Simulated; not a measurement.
# Sn4Lu4Au4, LDA: a self-consistent calculation at fixed positions

Program: an electronic-structure code (development build), plane waves with its own PAW datasets. The cell is strained, with displaced atoms. It was generated, and needn't be a real material.

## Input

Lengths are in Å, energies in eV and positions fractional. Keys for the starting density, mixing and convergence are left out.

```yaml
crystal:
  lattice:
    - [-3.131318, 6.232425, 3.283303]
    - [2.937362, -3.208979, 6.558184]
    - [3.337635, 3.297347, -0.155952]
  atoms:
    - { symbol: Sn, position: [0.011135, 0.032772, 0.000338] }
    - { symbol: Sn, position: [0.91318, 0.471742, 0.452733] }
    - { symbol: Sn, position: [0.492285, 0.780914, 0.718058] }
    - { symbol: Sn, position: [0.538597, 0.216712, 0.23605] }
    - { symbol: Lu, position: [0.266134, 0.415472, 0.827908] }
    - { symbol: Lu, position: [0.231659, 0.872683, 0.429183] }
    - { symbol: Lu, position: [0.764676, 0.156319, 0.670426] }
    - { symbol: Lu, position: [0.759058, 0.620441, 0.158392] }
    - { symbol: Au, position: [0.145469, 0.184651, 0.502537] }
    - { symbol: Au, position: [0.130687, 0.692395, 0.997002] }
    - { symbol: Au, position: [0.680521, 0.97714, 0.213113] }
    - { symbol: Au, position: [0.625596, 0.436955, 0.697009] }
kpoints:
  mp_grid: { grid: [3, 3, 4], shift: [0.5, 0.5, 0.0] }
magnetization:
  spin_polarized: false
scf:
  occupations: { method: fermi_dirac }
  lower_state_search: "off"
hamiltonian:
  pseudopotentials: { kind: paw }
  xc: lda
basis:
  ecutwfc: 420
```

## Result

- Free energy: -132951.2844 eV per cell, -11079.2737 eV per atom (its zero depends on the PAW datasets)
- Energy extrapolated to zero smearing: -132951.2331 eV per cell
- Valence electrons: 232
- k-points at the start of the run: 19
- Spin: not polarised

Electrons near each atom are the smooth valence density's integral over a sphere (radii in Å: Sn 1.40, Lu 1.40, Au 1.40). The spheres may overlap, only waves up to 11 Å⁻¹ are summed, and the values aren't ionic charges.

| Atom | Electrons |
|---|---|
| Sn 1 | 12.57 |
| Sn 2 | 12.96 |
| Sn 3 | 12.38 |
| Sn 4 | 12.67 |
| Lu 5 | 23.11 |
| Lu 6 | 23.05 |
| Lu 7 | 23.30 |
| Lu 8 | 23.15 |
| Au 9 | 18.18 |
| Au 10 | 18.17 |
| Au 11 | 18.38 |
| Au 12 | 18.49 |

Long-wave Fourier components of the smooth valence density, as the integral over the cell of the density times exp(-iG·r), in electrons:

| h k l | d, Å | Re | Im |
|---|---|---|---|
| 0 1 0 | 7.806 | -0.86 | -7.23 |
| 1 0 0 | 7.382 | 5.20 | 9.83 |
| 1 -1 0 | 5.710 | -9.00 | -5.81 |
| 1 1 0 | 5.073 | 17.8 | -1.01 |
| 0 0 1 | 4.526 | -9.85 | 6.99 |
| 1 0 1 | 4.405 | 19.5 | -3.44 |
| 1 -1 1 | 3.986 | -17.8 | 13.0 |
| 0 1 -1 | 3.943 | -45.4 | 45.9 |
| 0 2 0 | 3.903 | 5.95 | -7.50 |
| 0 1 1 | 3.889 | 10.2 | 0.63 |
| 1 1 1 | 3.703 | -16.2 | 74.5 |
| 2 0 0 | 3.691 | -56.6 | -42.2 |
| 1 -2 0 | 3.632 | -38.9 | 44.3 |
| 2 -1 0 | 3.500 | 5.79 | -12.4 |

This state isn't known to be the ground state.
